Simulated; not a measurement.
# K4Nd4S8, PBE: a self-consistent calculation at fixed positions

Program: an electronic-structure code (development build), plane waves with its own PAW datasets. The cell is a slab in vacuum. It was generated, and needn't be a real material.

## Input

Lengths are in Å, energies in eV and positions fractional. Keys for the starting density, mixing and convergence are left out.

```yaml
crystal:
  lattice:
    - [4.196178, 0.0, 0.0]
    - [2.133943, -3.715564, 0.0]
    - [0.0, 0.0, 44.04511204]
  atoms:
    - { symbol: K, position: [0.707683, 0.755621, 0.30515532] }
    - { symbol: K, position: [0.314629, 0.426109, 0.47361286] }
    - { symbol: K, position: [0.926261, 0.149422, 0.64453598] }
    - { symbol: K, position: [0.659482, 0.786243, 0.80701604] }
    - { symbol: Nd, position: [0.362879, 0.413364, 0.22578546], spin: 3.0 }
    - { symbol: Nd, position: [0.075152, 0.056525, 0.39160303], spin: -3.0 }
    - { symbol: Nd, position: [0.708704, 0.741997, 0.56927856], spin: 3.0 }
    - { symbol: Nd, position: [0.3189, 0.373415, 0.72875123], spin: -3.0 }
    - { symbol: S, position: [0.03801, 0.029971, 0.25824287] }
    - { symbol: S, position: [0.636437, 0.718403, 0.43263032] }
    - { symbol: S, position: [0.333993, 0.447493, 0.59239021] }
    - { symbol: S, position: [0.983975, 0.104358, 0.76007748] }
    - { symbol: S, position: [0.672671, 0.745324, 0.19298396] }
    - { symbol: S, position: [0.389917, 0.375788, 0.35449046] }
    - { symbol: S, position: [0.941265, 0.09578, 0.52676389] }
    - { symbol: S, position: [0.671015, 0.80066, 0.6965913] }
kpoints:
  mp_grid: { grid: [5, 5, 1], shift: [0.0, 0.0, 0.0] }
magnetization:
  spin_polarized: true
scf:
  occupations: { method: fermi_dirac }
hamiltonian:
  pseudopotentials: { kind: paw }
  xc: pbe
efield:
  axis: 3
  dipole_correction: true
basis:
  ecutwfc: 420
```

## Result

- Free energy: -42717.1520 eV per cell, -2669.8220 eV per atom (its zero depends on the PAW datasets)
- Energy extrapolated to zero smearing: -42716.9782 eV per cell
- Valence electrons: 140
- k-points at the start of the run: 13
- Spin: collinear
- Total spin moment of the cell: about -0.9 μB

Electrons near each atom are the smooth valence density's integral over a sphere (radii in Å: K 1.40, Nd 1.40, S 1.32). The spheres may overlap, only waves up to 11 Å⁻¹ are summed, and the values aren't ionic charges. The spin moments are the program's own, from other spheres that don't overlap.

| Atom | Electrons | Spin moment, μB |
|---|---|---|
| K 1 | 7.85 | 0.00 |
| K 2 | 7.86 | 0.00 |
| K 3 | 7.83 | 0.00 |
| K 4 | 7.83 | -0.01 |
| Nd 5 | 11.46 | 2.87 |
| Nd 6 | 11.41 | -3.08 |
| Nd 7 | 11.58 | 2.98 |
| Nd 8 | 11.61 | -3.08 |
| S 9 | 5.36 | -0.10 |
| S 10 | 5.31 | 0.07 |
| S 11 | 5.51 | -0.04 |
| S 12 | 5.41 | 0.03 |
| S 13 | 5.22 | -0.24 |
| S 14 | 5.30 | 0.06 |
| S 15 | 5.20 | -0.13 |
| S 16 | 5.40 | 0.04 |

Long-wave Fourier components of the smooth valence density, as the integral over the cell of the density times exp(-iG·r), in electrons:

| h k l | d, Å | Re | Im |
|---|---|---|---|
| 0 0 1 | 44.045 | -57.3 | -0.18 |
| 0 0 2 | 22.023 | -32.4 | -2.53 |
| 0 0 3 | 14.682 | 1.16 | 0.66 |
| 0 0 4 | 11.011 | 17.9 | 2.79 |
| 0 0 5 | 8.809 | 21.2 | 6.69 |
| 0 0 6 | 7.341 | -23.0 | -17.1 |
| 0 0 7 | 6.292 | 1.19 | 3.89 |
| 0 0 8 | 5.506 | -3.69 | 13.7 |
| 0 0 9 | 4.894 | 1.06 | -5.34 |
| 0 0 10 | 4.404 | 5.60 | -3.11 |
| 0 0 11 | 4.004 | 4.36 | -17.1 |
| 0 1 0 | 3.716 | -1.96 | 1.44 |
| 0 1 1 | 3.702 | 1.50 | 4.21 |
| 0 1 -1 | 3.702 | -2.64 | -0.54 |

This state isn't known to be the ground state. An open f shell has many self-consistent states, and a run often ends in a higher one.
